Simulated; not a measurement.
# SnLuAu, a composed functional: a self-consistent calculation at fixed positions

Program: an electronic-structure code (development build), plane waves with its own PAW datasets. The cell is disordered. It was generated, and needn't be a real material.

## Input

Lengths are in Å, energies in eV and positions fractional. Keys for the starting density, mixing and convergence are left out.

```yaml
crystal:
  lattice:
    - [4.465111, 0.691821, 0.206289]
    - [-0.159215, 4.200679, -0.167524]
    - [-0.625658, -0.516793, 4.244465]
  atoms:
    - { symbol: Sn, position: [0.484793, 0.460829, 0.606425] }
    - { symbol: Lu, position: [0.424958, 0.971315, 0.088694] }
    - { symbol: Au, position: [0.933591, 0.476516, 0.234048] }
kpoints:
  mp_grid: { grid: [4, 4, 4], shift: [0.0, 0.0, 0.5] }
magnetization:
  spin_polarized: false
scf:
  occupations: { method: methfessel_paxton, width: 0.1282 }
  lower_state_search: "off"
hamiltonian:
  pseudopotentials: { kind: paw }
  xc:
    exchange: { pbe: { weight: 1.0, kappa: 0.723, mu: 0.1396 } }
    correlation: pbesol
basis:
  ecutwfc: 420
```

## Result

- Free energy: -33630.7186 eV per cell, -11210.2395 eV per atom (its zero depends on the PAW datasets)
- Energy extrapolated to zero smearing: -33630.7183 eV per cell
- Valence electrons: 58
- k-points at the start of the run: 32
- Spin: not polarised

Electrons near each atom are the smooth valence density's integral over a sphere (radii in Å: Sn 1.40, Lu 1.40, Au 1.40). The spheres may overlap, only waves up to 11 Å⁻¹ are summed, and the values aren't ionic charges.

| Atom | Electrons |
|---|---|
| Sn 1 | 12.44 |
| Lu 2 | 22.89 |
| Au 3 | 17.85 |

Long-wave Fourier components of the smooth valence density, as the integral over the cell of the density times exp(-iG·r), in electrons:

| h k l | d, Å | Re | Im |
|---|---|---|---|
| 1 0 0 | 4.471 | -15.1 | -4.22 |
| 0 0 1 | 4.249 | 10.4 | -18.9 |
| 0 1 0 | 4.138 | -4.78 | -1.08 |
| 1 0 -1 | 3.248 | -6.85 | 2.56 |
| 0 1 -1 | 3.200 | 18.9 | 6.42 |
| 1 1 0 | 3.196 | -16.5 | -14.5 |
| 1 0 1 | 2.936 | -4.54 | -12.8 |
| 1 -1 0 | 2.899 | -19.2 | -8.97 |
| 1 1 -1 | 2.811 | -5.00 | -31.8 |
| 0 1 1 | 2.774 | 19.2 | 1.46 |
| 1 -1 1 | 2.433 | -22.4 | 17.5 |
| 1 -1 -1 | 2.358 | -13.5 | -22.9 |
| 1 1 1 | 2.357 | -26.0 | 7.68 |
| 2 0 0 | 2.236 | 19.9 | 18.8 |

This state isn't known to be the ground state.
